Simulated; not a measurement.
# Lu2K2Cu2S6, r2SCAN with spin-orbit coupling: a self-consistent calculation at fixed positions

Program: an electronic-structure code (development build), plane waves with its own PAW datasets. The cell is a known structure type with other elements put in, then strained and with its atoms displaced. It was generated, and needn't be a real material.

## Input

Lengths are in Å, energies in eV and positions fractional. Keys for the starting density, mixing and convergence are left out.

```yaml
crystal:
  lattice:
    - [4.054127, 0.004184, 0.000218]
    - [2.020136, -6.729534, 0.047178]
    - [-0.000558, 0.072841, -10.444784]
  atoms:
    - { symbol: Lu, position: [0.010268, 0.994943, 0.003404] }
    - { symbol: Lu, position: [0.997055, 0.997998, 0.497229] }
    - { symbol: K, position: [0.74722, 0.507432, 0.755864] }
    - { symbol: K, position: [0.274513, 0.482004, 0.249902] }
    - { symbol: Cu, position: [0.481679, 0.05755, 0.746363] }
    - { symbol: Cu, position: [0.525396, 0.927561, 0.252736] }
    - { symbol: S, position: [0.37397, 0.273956, 0.943161] }
    - { symbol: S, position: [0.637684, 0.722275, 0.442497] }
    - { symbol: S, position: [0.628076, 0.732899, 0.056067] }
    - { symbol: S, position: [0.377707, 0.278011, 0.567119] }
    - { symbol: S, position: [0.040783, 0.856349, 0.750378] }
    - { symbol: S, position: [0.926084, 0.167509, 0.249389] }
kpoints:
  mp_grid: { grid: [5, 3, 2], shift: [0.5, 0.0, 0.5] }
magnetization:
  noncollinear: true
  spin_orbit: true
scf:
  occupations: { method: gaussian, width: 0.0316 }
hamiltonian:
  pseudopotentials: { kind: paw_fr }
  xc: r2scan
basis:
  ecutwfc: 500
```

## Result

- Free energy: -51229.6986 eV per cell, -4269.1416 eV per atom (its zero depends on the PAW datasets)
- Energy extrapolated to zero smearing: -51229.6933 eV per cell
- Valence electrons: 142
- k-points at the start of the run: 15
- Spin: spinor wavefunctions, with every site's spin moment under 0.01 μB

Electrons near each atom are the smooth valence density's integral over a sphere (radii in Å: Lu 1.40, K 1.40, Cu 1.40, S 1.32). The spheres may overlap, only waves up to 11 Å⁻¹ are summed, and the values aren't ionic charges.

| Atom | Electrons |
|---|---|
| Lu 1 | 22.70 |
| Lu 2 | 22.67 |
| K 3 | 7.86 |
| K 4 | 7.87 |
| Cu 5 | 18.43 |
| Cu 6 | 18.34 |
| S 7 | 5.25 |
| S 8 | 5.27 |
| S 9 | 5.30 |
| S 10 | 5.26 |
| S 11 | 5.35 |
| S 12 | 5.30 |

Long-wave Fourier components of the smooth valence density, as its integral over the cell times exp(-iG·r), in electrons:

| h k l | d, Å | Re | Im |
|---|---|---|---|
| 0 0 1 | 10.444 | -0.23 | -0.61 |
| 0 1 0 | 6.731 | 65.1 | 1.60 |
| 0 1 -1 | 5.694 | -12.2 | 0.13 |
| 0 1 1 | 5.622 | 11.2 | 0.56 |
| 0 0 2 | 5.222 | -1.21 | -0.23 |
| 0 1 -2 | 4.154 | 17.4 | 1.51 |
| 0 1 2 | 4.098 | 15.4 | -0.24 |
| 1 0 0 | 3.884 | 2.58 | 0.93 |
| 1 1 0 | 3.880 | 4.96 | -0.27 |
| 1 0 1 | 3.645 | -0.83 | -1.60 |
| 1 1 -1 | 3.642 | 5.22 | -0.04 |
| 1 0 -1 | 3.636 | 1.72 | -1.59 |
| 1 1 1 | 3.632 | -4.36 | -2.88 |
| 0 0 3 | 3.481 | 1.84 | -1.82 |

A later search on this cell and these settings reached a lower state, so the state above isn't the ground state.
